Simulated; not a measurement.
# Ce3Pd3Mg3, PBE: a self-consistent calculation at fixed positions

Program: an electronic-structure code (development build), plane waves with its own PAW datasets. The cell matches entry 1534570 of the Crystallography Open Database, at 1.004 times its volume per atom.

## Input

Lengths are in Å, energies in eV and positions fractional. Keys for the starting density, mixing and convergence are left out.

```yaml
crystal:
  lattice:
    - [3.84206, 6.65464, 0.0]
    - [-3.84206, 6.65464, 0.0]
    - [0.0, 0.0, 4.109647]
  atoms:
    - { symbol: Ce, position: [0.58362, 0.41638, 0.5] }
    - { symbol: Ce, position: [0.41638, 0.0, 0.5] }
    - { symbol: Ce, position: [0.0, 0.58362, 0.5] }
    - { symbol: Pd, position: [0.0, 0.0, 0.5] }
    - { symbol: Mg, position: [0.2375, 0.7625, 0.0] }
    - { symbol: Mg, position: [0.7625, 0.0, 0.0] }
    - { symbol: Mg, position: [0.0, 0.2375, 0.0] }
    - { symbol: Pd, position: [0.3333, 0.3334, 0.0] }
    - { symbol: Pd, position: [0.6667, 0.6666, 0.0] }
kpoints:
  mp_grid: { grid: [3, 3, 5], shift: [0.0, 0.0, 0.0] }
magnetization:
  spin_polarized: false
scf:
  occupations: { method: fermi_dirac }
  lower_state_search: "off"
hamiltonian:
  pseudopotentials: { kind: paw }
  xc: pbe
basis:
  ecutwfc: 420
```

## Result

- Free energy: -46421.9536 eV per cell, -5157.9948 eV per atom (its zero depends on the PAW datasets)
- Energy extrapolated to zero smearing: -46421.5617 eV per cell
- Valence electrons: 120
- k-points at the start of the run: 12
- Spin: not polarised

Electrons near each atom are the smooth valence density's integral over a sphere (radii in Å: Ce 1.40, Pd 1.40, Mg 1.40). The spheres may overlap, only waves up to 11 Å⁻¹ are summed, and the values aren't ionic charges.

| Atom | Electrons |
|---|---|
| Ce 1 | 9.29 |
| Ce 2 | 9.29 |
| Ce 3 | 9.29 |
| Pd 4 | 17.31 |
| Mg 5 | 9.04 |
| Mg 6 | 9.04 |
| Mg 7 | 9.04 |
| Pd 8 | 17.27 |
| Pd 9 | 17.27 |

Long-wave Fourier components of the smooth valence density, as its integral over the cell times exp(-iG·r), in electrons:

| h k l | d, Å | Re | Im |
|---|---|---|---|
| 0 1 0 | 6.655 | 3.52 | 0.00 |
| 1 0 0 | 6.655 | 3.54 | 0.00 |
| 1 1 0 | 6.655 | 3.54 | 0.00 |
| 0 0 1 | 4.110 | 17.6 | 0.00 |
| 1 -1 0 | 3.842 | 26.7 | 2.47 |
| 1 2 0 | 3.842 | 26.7 | 2.47 |
| 2 1 0 | 3.842 | 26.7 | -2.47 |
| 0 1 1 | 3.497 | -13.1 | 0.00 |
| 0 1 -1 | 3.497 | -13.1 | 0.00 |
| 1 0 1 | 3.497 | -13.1 | 0.00 |
| 1 0 -1 | 3.497 | -13.1 | 0.00 |
| 1 1 1 | 3.497 | -13.1 | 0.00 |
| 1 1 -1 | 3.497 | -13.1 | 0.00 |
| 0 2 0 | 3.327 | 3.45 | 0.00 |

This state isn't known to be the ground state.
